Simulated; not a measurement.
# K2Au2S2, a composed functional: a self-consistent calculation at fixed positions

Program: an electronic-structure code (development build), plane waves with its own PAW datasets. The cell is strained, with displaced atoms. It was generated, and needn't be a real material.

## Input

Lengths are in Å, energies in eV and positions fractional. Keys for the starting density, mixing and convergence are left out.

```yaml
crystal:
  lattice:
    - [3.021798, 3.602727, -0.046812]
    - [3.28997, -3.818084, -0.046509]
    - [0.096519, 0.000252, -6.286241]
  atoms:
    - { symbol: K, position: [0.411812, 0.663232, 0.719918] }
    - { symbol: K, position: [0.617136, 0.341529, 0.248569] }
    - { symbol: Au, position: [0.983645, 0.978666, 0.011425] }
    - { symbol: Au, position: [0.017722, 0.007372, 0.518382] }
    - { symbol: S, position: [0.816631, 0.224451, 0.76542] }
    - { symbol: S, position: [0.207541, 0.824204, 0.260033] }
kpoints:
  mp_grid: { grid: [4, 4, 3], shift: [0.5, 0.5, 0.5] }
magnetization:
  spin_polarized: false
scf:
  occupations: { method: fermi_dirac }
  lower_state_search: "off"
hamiltonian:
  pseudopotentials: { kind: paw }
  xc: { exchange: rpw86, correlation: lyp }
basis:
  ecutwfc: 420
```

## Result

- Free energy: -31381.0592 eV per cell, -5230.1765 eV per atom (its zero depends on the PAW datasets)
- Energy extrapolated to zero smearing: -31381.0592 eV per cell
- Valence electrons: 68
- k-points at the start of the run: 24
- Spin: not polarised

Electrons near each atom are the smooth valence density's integral over a sphere (radii in Å: K 1.40, Au 1.40, S 1.32). The spheres may overlap, only waves up to 11 Å⁻¹ are summed, and the values aren't ionic charges.

| Atom | Electrons |
|---|---|
| K 1 | 7.88 |
| K 2 | 7.88 |
| Au 3 | 18.27 |
| Au 4 | 18.25 |
| S 5 | 5.75 |
| S 6 | 5.97 |

Long-wave Fourier components of the smooth valence density, as the integral over the cell of the density times exp(-iG·r), in electrons:

| h k l | d, Å | Re | Im |
|---|---|---|---|
| 0 0 1 | 6.284 | -1.11 | 0.59 |
| 0 1 0 | 4.973 | 26.7 | 1.06 |
| 1 0 0 | 4.640 | 22.6 | 0.63 |
| 0 1 1 | 3.944 | -2.52 | 0.65 |
| 0 1 -1 | 3.857 | 3.48 | 1.18 |
| 1 0 1 | 3.775 | 1.67 | 4.69 |
| 1 -1 0 | 3.704 | 20.5 | -1.69 |
| 1 0 -1 | 3.692 | 0.38 | 3.55 |
| 1 -1 1 | 3.193 | -13.9 | 0.69 |
| 1 -1 -1 | 3.188 | 13.8 | -1.43 |
| 1 1 0 | 3.149 | 38.9 | -1.34 |
| 0 0 2 | 3.142 | 7.90 | -5.64 |
| 1 1 1 | 2.850 | 3.03 | 4.70 |
| 1 1 -1 | 2.782 | -4.61 | 4.59 |

This state isn't known to be the ground state.
